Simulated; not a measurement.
# Bi2Cd2I2Se4, PBE: a self-consistent calculation at fixed positions

Program: an electronic-structure code (development build), plane waves with its own PAW datasets. The cell is strained, with displaced atoms. It was generated, and needn't be a real material.

## Input

Lengths are in Å, energies in eV and positions fractional. Keys for the starting density, mixing and convergence are left out.

```yaml
crystal:
  lattice:
    - [-0.003784, 4.134867, -0.004203]
    - [6.883375, -2.073598, 0.053003]
    - [0.08178, 0.010077, -10.192966]
  atoms:
    - { symbol: Bi, position: [0.252392, 0.54981, 0.346826] }
    - { symbol: Bi, position: [0.685899, 0.444155, 0.719125] }
    - { symbol: Cd, position: [0.984883, 0.970465, 0.491445] }
    - { symbol: Cd, position: [0.932277, 0.005149, 0.992702] }
    - { symbol: I, position: [0.313761, 0.764328, 0.935036] }
    - { symbol: I, position: [0.640078, 0.312371, 0.070444] }
    - { symbol: Se, position: [0.93439, 0.81214, 0.253504] }
    - { symbol: Se, position: [0.050819, 0.155473, 0.724719] }
    - { symbol: Se, position: [0.386047, 0.714538, 0.57394] }
    - { symbol: Se, position: [0.607903, 0.291779, 0.445204] }
kpoints:
  mp_grid: { grid: [5, 3, 2], shift: [0.0, 0.5, 0.0] }
magnetization:
  spin_polarized: false
scf:
  occupations: { method: fermi_dirac }
  lower_state_search: "off"
hamiltonian:
  pseudopotentials: { kind: paw }
  xc: pbe
basis:
  ecutwfc: 420
```

## Result

- Free energy: -78207.7374 eV per cell, -7820.7737 eV per atom (its zero depends on the PAW datasets)
- Energy extrapolated to zero smearing: -78207.7364 eV per cell
- Valence electrons: 168
- k-points at the start of the run: 16
- Spin: not polarised

Electrons near each atom are the smooth valence density's integral over a sphere (radii in Å: Bi 1.40, Cd 1.40, I 1.40, Se 1.40). The spheres may overlap, only waves up to 11 Å⁻¹ are summed, and the values aren't ionic charges.

| Atom | Electrons |
|---|---|
| Bi 1 | 12.74 |
| Bi 2 | 12.59 |
| Cd 3 | 18.66 |
| Cd 4 | 18.66 |
| I 5 | 15.16 |
| I 6 | 15.09 |
| Se 7 | 14.97 |
| Se 8 | 14.96 |
| Se 9 | 15.05 |
| Se 10 | 14.95 |

Long-wave Fourier components of the smooth valence density, as its integral over the cell times exp(-iG·r), in electrons:

| h k l | d, Å | Re | Im |
|---|---|---|---|
| 0 0 1 | 10.193 | -12.3 | 3.02 |
| 0 1 0 | 6.882 | 14.2 | 4.93 |
| 0 1 1 | 5.705 | 20.0 | 1.45 |
| 0 1 -1 | 5.702 | 0.30 | -5.26 |
| 0 0 2 | 5.097 | 29.6 | 3.21 |
| 0 1 2 | 4.097 | 16.5 | 2.23 |
| 0 1 -2 | 4.095 | 33.7 | 1.49 |
| 1 -1 0 | 3.962 | 17.5 | -3.58 |
| 1 0 0 | 3.958 | 17.2 | 5.97 |
| 1 -1 1 | 3.695 | -21.4 | -1.26 |
| 1 0 1 | 3.692 | 10.3 | 4.25 |
| 1 -1 -1 | 3.691 | 6.81 | -1.81 |
| 1 0 -1 | 3.687 | -3.07 | 10.1 |
| 0 2 0 | 3.441 | -10.6 | 13.1 |

This state isn't known to be the ground state.
